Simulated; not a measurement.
# SrPb2Mg2, PBE: a self-consistent calculation at fixed positions

Program: an electronic-structure code (development build), plane waves with its own PAW datasets. The cell is a known structure type with other elements put in, then strained and with its atoms displaced. It was generated, and needn't be a real material.

## Input

Lengths are in Å, energies in eV and positions fractional. Keys for the starting density, mixing and convergence are left out.

```yaml
crystal:
  lattice:
    - [2.604965, 4.28308, 0.106896]
    - [-2.457055, 4.197685, 0.074391]
    - [0.052586, 0.169326, 7.963979]
  atoms:
    - { symbol: Sr, position: [0.059521, 0.982352, 0.977883] }
    - { symbol: Pb, position: [0.688383, 0.677911, 0.228563] }
    - { symbol: Pb, position: [0.289103, 0.374301, 0.743218] }
    - { symbol: Mg, position: [0.686025, 0.587539, 0.583773] }
    - { symbol: Mg, position: [0.35993, 0.352097, 0.351393] }
kpoints:
  mp_grid: { grid: [4, 4, 3], shift: [0.5, 0.5, 0.5] }
magnetization:
  spin_polarized: false
scf:
  occupations: { method: cold, width: 0.2227 }
  lower_state_search: "off"
hamiltonian:
  pseudopotentials: { kind: paw }
  xc: pbe
basis:
  ecutwfc: 420
```

## Result

- Free energy: -31205.0812 eV per cell, -6241.0162 eV per atom (its zero depends on the PAW datasets)
- Energy extrapolated to zero smearing: -31205.0829 eV per cell
- Valence electrons: 58
- k-points at the start of the run: 24
- Spin: not polarised

Electrons near each atom are the smooth valence density's integral over a sphere (radii in Å: Sr 1.40, Pb 1.40, Mg 1.40). The spheres may overlap, only waves up to 11 Å⁻¹ are summed, and the values aren't ionic charges.

| Atom | Electrons |
|---|---|
| Sr 1 | 8.01 |
| Pb 2 | 12.14 |
| Pb 3 | 12.12 |
| Mg 4 | 8.85 |
| Mg 5 | 8.81 |

Long-wave Fourier components of the smooth valence density, as its integral over the cell times exp(-iG·r), in electrons:

| h k l | d, Å | Re | Im |
|---|---|---|---|
| 0 0 1 | 7.958 | -3.90 | -1.53 |
| 1 0 0 | 4.410 | -8.67 | -1.61 |
| 0 1 0 | 4.280 | -16.9 | 0.38 |
| 1 1 0 | 4.236 | -8.77 | -0.70 |
| 0 0 2 | 3.979 | -11.3 | -0.99 |
| 1 0 1 | 3.912 | 20.4 | 1.26 |
| 1 1 1 | 3.806 | 2.33 | 2.40 |
| 1 0 -1 | 3.805 | 1.15 | -7.61 |
| 0 1 1 | 3.788 | 21.6 | 0.92 |
| 0 1 -1 | 3.752 | 6.19 | 3.49 |
| 1 1 -1 | 3.675 | 11.1 | -3.49 |
| 1 0 2 | 3.003 | 21.1 | 3.92 |
| 1 1 2 | 2.963 | -0.38 | -5.39 |
| 0 1 2 | 2.931 | 20.4 | 6.44 |

This state isn't known to be the ground state.
